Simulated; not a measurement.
# Si2Dy, r2SCAN: a self-consistent calculation at fixed positions

Program: an electronic-structure code (development build), plane waves with its own PAW datasets. The cell is a known structure type with other elements put in, at an estimated volume. It was generated, and needn't be a real material.

## Input

Lengths are in Å, energies in eV and positions fractional. Keys for the starting density, mixing and convergence are left out.

```yaml
crystal:
  lattice:
    - [1.933584, 3.349063, 0.0]
    - [-1.933584, 3.349063, 0.0]
    - [0.0, 0.0, 4.16207]
  atoms:
    - { symbol: Si, position: [0.3333, 0.3334, 0.5] }
    - { symbol: Si, position: [0.6666, 0.6667, 0.5] }
    - { symbol: Dy, position: [0.0, 0.0, 0.0] }
kpoints:
  mp_grid: { grid: [5, 5, 4], shift: [0.0, 0.0, 0.5] }
magnetization:
  spin_polarized: false
scf:
  occupations: { method: gaussian, width: 0.0202 }
  lower_state_search: standard
hamiltonian:
  pseudopotentials: { kind: paw }
  xc: r2scan
basis:
  ecutwfc: 500
```

## Result

- Free energy: -11893.1852 eV per cell, -3964.3951 eV per atom (its zero depends on the PAW datasets)
- Energy extrapolated to zero smearing: -11893.1842 eV per cell
- Valence electrons: 28
- k-points at the start of the run: 50 (the crystal's symmetry wasn't imposed)
- Spin: not polarised

Electrons near each atom are the smooth valence density's integral over a sphere (radii in Å: Si 1.40, Dy 1.40). The spheres may overlap, only waves up to 11 Å⁻¹ are summed, and the values aren't ionic charges.

| Atom | Electrons |
|---|---|
| Si 1 | 3.89 |
| Si 2 | 3.89 |
| Dy 3 | 17.95 |

Long-wave Fourier components of the smooth valence density, as the integral over the cell of the density times exp(-iG·r), in electrons:

| h k l | d, Å | Re | Im |
|---|---|---|---|
| 0 0 1 | 4.162 | 11.1 | 0.00 |
| 0 1 0 | 3.349 | 12.1 | 0.00 |
| 1 0 0 | 3.349 | 12.1 | 0.00 |
| 1 1 0 | 3.349 | 12.1 | 0.00 |
| 0 1 1 | 2.609 | 12.0 | 0.00 |
| 0 1 -1 | 2.609 | 12.0 | 0.00 |
| 1 0 1 | 2.609 | 12.0 | 0.00 |
| 1 0 -1 | 2.609 | 12.0 | 0.00 |
| 1 1 1 | 2.609 | 12.0 | 0.00 |
| 1 1 -1 | 2.609 | 12.0 | 0.00 |
| 0 0 2 | 2.081 | 9.18 | 0.00 |
| 1 -1 0 | 1.934 | 8.17 | 0.00 |
| 1 2 0 | 1.934 | 8.17 | 0.00 |
| 2 1 0 | 1.934 | 8.17 | 0.00 |

This state isn't known to be the ground state. Spin polarisation was switched off, and a magnetic state may lie much lower.
